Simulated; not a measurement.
# O2BePr2, PBE: a self-consistent calculation at fixed positions

Program: an electronic-structure code (development build), plane waves with its own PAW datasets. The cell is a known structure type with other elements put in, then strained and with its atoms displaced. It was generated, and needn't be a real material.

## Input

Lengths are in Å, energies in eV and positions fractional. Keys for the starting density, mixing and convergence are left out.

```yaml
crystal:
  lattice:
    - [3.876114, 3.1e-05, -0.00083]
    - [-1.93803, 3.351289, -0.001113]
    - [-0.001456, -0.003095, 6.814061]
  atoms:
    - { symbol: O, position: [0.323853, 0.697882, 0.61184] }
    - { symbol: O, position: [0.677569, 0.329062, 0.376103] }
    - { symbol: Be, position: [0.035888, 0.044095, 0.000846] }
    - { symbol: Pr, position: [0.348117, 0.631602, 0.281793] }
    - { symbol: Pr, position: [0.667688, 0.359557, 0.726649] }
kpoints:
  mp_grid: { grid: [5, 5, 3], shift: [0.0, 0.0, 0.5] }
magnetization:
  spin_polarized: false
scf:
  occupations: { method: fermi_dirac }
  lower_state_search: "off"
hamiltonian:
  pseudopotentials: { kind: paw }
  xc: pbe
basis:
  ecutwfc: 420
```

## Result

- Free energy: -15100.2582 eV per cell, -3020.0516 eV per atom (its zero depends on the PAW datasets)
- Energy extrapolated to zero smearing: -15099.9085 eV per cell
- Valence electrons: 40
- k-points at the start of the run: 38
- Spin: not polarised

Electrons near each atom are the smooth valence density's integral over a sphere (radii in Å: O 0.95, Be 1.31, Pr 1.40). The spheres may overlap, only waves up to 11 Å⁻¹ are summed, and the values aren't ionic charges.

| Atom | Electrons |
|---|---|
| O 1 | 5.68 |
| O 2 | 5.69 |
| Be 3 | 1.64 |
| Pr 4 | 10.56 |
| Pr 5 | 10.48 |

Long-wave Fourier components of the smooth valence density, as its integral over the cell times exp(-iG·r), in electrons:

| h k l | d, Å | Re | Im |
|---|---|---|---|
| 0 0 1 | 6.814 | -10.4 | -0.23 |
| 0 0 2 | 3.407 | -10.8 | 0.73 |
| 1 0 0 | 3.356 | -10.5 | 0.17 |
| 1 -1 0 | 3.355 | -9.11 | -0.17 |
| 0 1 0 | 3.351 | -11.7 | -0.11 |
| 1 0 -1 | 3.011 | 8.45 | -0.28 |
| 1 -1 1 | 3.010 | 11.3 | -1.15 |
| 1 -1 -1 | 3.010 | -0.47 | 0.95 |
| 1 0 1 | 3.009 | 0.73 | 0.78 |
| 0 1 -1 | 3.008 | 1.69 | -1.57 |
| 0 1 1 | 3.006 | 7.27 | 0.00 |
| 1 0 -2 | 2.392 | 8.17 | -0.56 |
| 1 -1 2 | 2.391 | 4.88 | 0.92 |
| 1 -1 -2 | 2.391 | -1.54 | -0.12 |

This state isn't known to be the ground state.
